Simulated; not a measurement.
# Cu2As2O7, PBE: a self-consistent calculation at fixed positions

Program: an electronic-structure code (development build), plane waves with its own PAW datasets. The cell is strained, with displaced atoms. It was generated, and needn't be a real material.

## Input

Lengths are in Å, energies in eV and positions fractional. Keys for the starting density, mixing and convergence are left out.

```yaml
crystal:
  lattice:
    - [3.657292, 4.164072, -0.055868]
    - [3.63801, -4.147537, 0.010339]
    - [1.756756, 0.040444, -4.699725]
  atoms:
    - { symbol: Cu, position: [0.311801, 0.679724, 0.498597] }
    - { symbol: Cu, position: [0.685042, 0.320148, 0.498541] }
    - { symbol: As, position: [0.202942, 0.203567, 0.094528] }
    - { symbol: As, position: [0.791432, 0.801888, 0.912439] }
    - { symbol: O, position: [0.997364, 0.002454, 0.994705] }
    - { symbol: O, position: [0.396094, 0.398574, 0.760648] }
    - { symbol: O, position: [0.598013, 0.593637, 0.244058] }
    - { symbol: O, position: [0.386929, 0.050014, 0.310034] }
    - { symbol: O, position: [0.943329, 0.611592, 0.700504] }
    - { symbol: O, position: [0.613538, 0.932249, 0.690564] }
    - { symbol: O, position: [0.058269, 0.388593, 0.30585] }
kpoints:
  mp_grid: { grid: [4, 4, 4], shift: [0.5, 0.0, 0.0] }
magnetization:
  spin_polarized: false
scf:
  occupations: { method: fermi_dirac, width: 0.0682 }
  lower_state_search: "off"
hamiltonian:
  pseudopotentials: { kind: paw }
  xc: pbe
basis:
  ecutwfc: 420
```

## Result

- Free energy: -26926.1032 eV per cell, -2447.8276 eV per atom (its zero depends on the PAW datasets)
- Energy extrapolated to zero smearing: -26926.0598 eV per cell
- Valence electrons: 110
- k-points at the start of the run: 32
- Spin: not polarised

Electrons near each atom are the smooth valence density's integral over a sphere (radii in Å: Cu 1.40, As 1.40, O 0.95). The spheres may overlap, only waves up to 11 Å⁻¹ are summed, and the values aren't ionic charges.

| Atom | Electrons |
|---|---|
| Cu 1 | 18.76 |
| Cu 2 | 18.69 |
| As 3 | 15.75 |
| As 4 | 15.92 |
| O 5 | 5.93 |
| O 6 | 5.72 |
| O 7 | 5.72 |
| O 8 | 5.61 |
| O 9 | 5.63 |
| O 10 | 5.64 |
| O 11 | 5.65 |

Long-wave Fourier components of the smooth valence density, as its integral over the cell times exp(-iG·r), in electrons:

| h k l | d, Å | Re | Im |
|---|---|---|---|
| 0 1 0 | 5.274 | -8.65 | 0.14 |
| 1 0 0 | 5.268 | -7.76 | -0.11 |
| 0 0 1 | 4.688 | -14.6 | -0.47 |
| 1 -1 0 | 4.155 | 7.01 | 0.98 |
| 1 0 1 | 4.136 | 6.58 | 0.71 |
| 0 1 1 | 4.083 | 7.59 | 0.22 |
| 1 1 0 | 3.409 | 2.53 | 0.00 |
| 1 1 1 | 3.390 | -54.9 | -0.21 |
| 1 -1 1 | 3.134 | 43.9 | 1.02 |
| 0 1 -1 | 3.117 | 34.6 | -0.33 |
| 1 0 -1 | 3.092 | 33.3 | 0.33 |
| 1 -1 -1 | 3.086 | 44.5 | 0.39 |
| 2 0 1 | 2.640 | -2.37 | 0.61 |
| 0 2 0 | 2.637 | -17.9 | 1.17 |

This state isn't known to be the ground state.
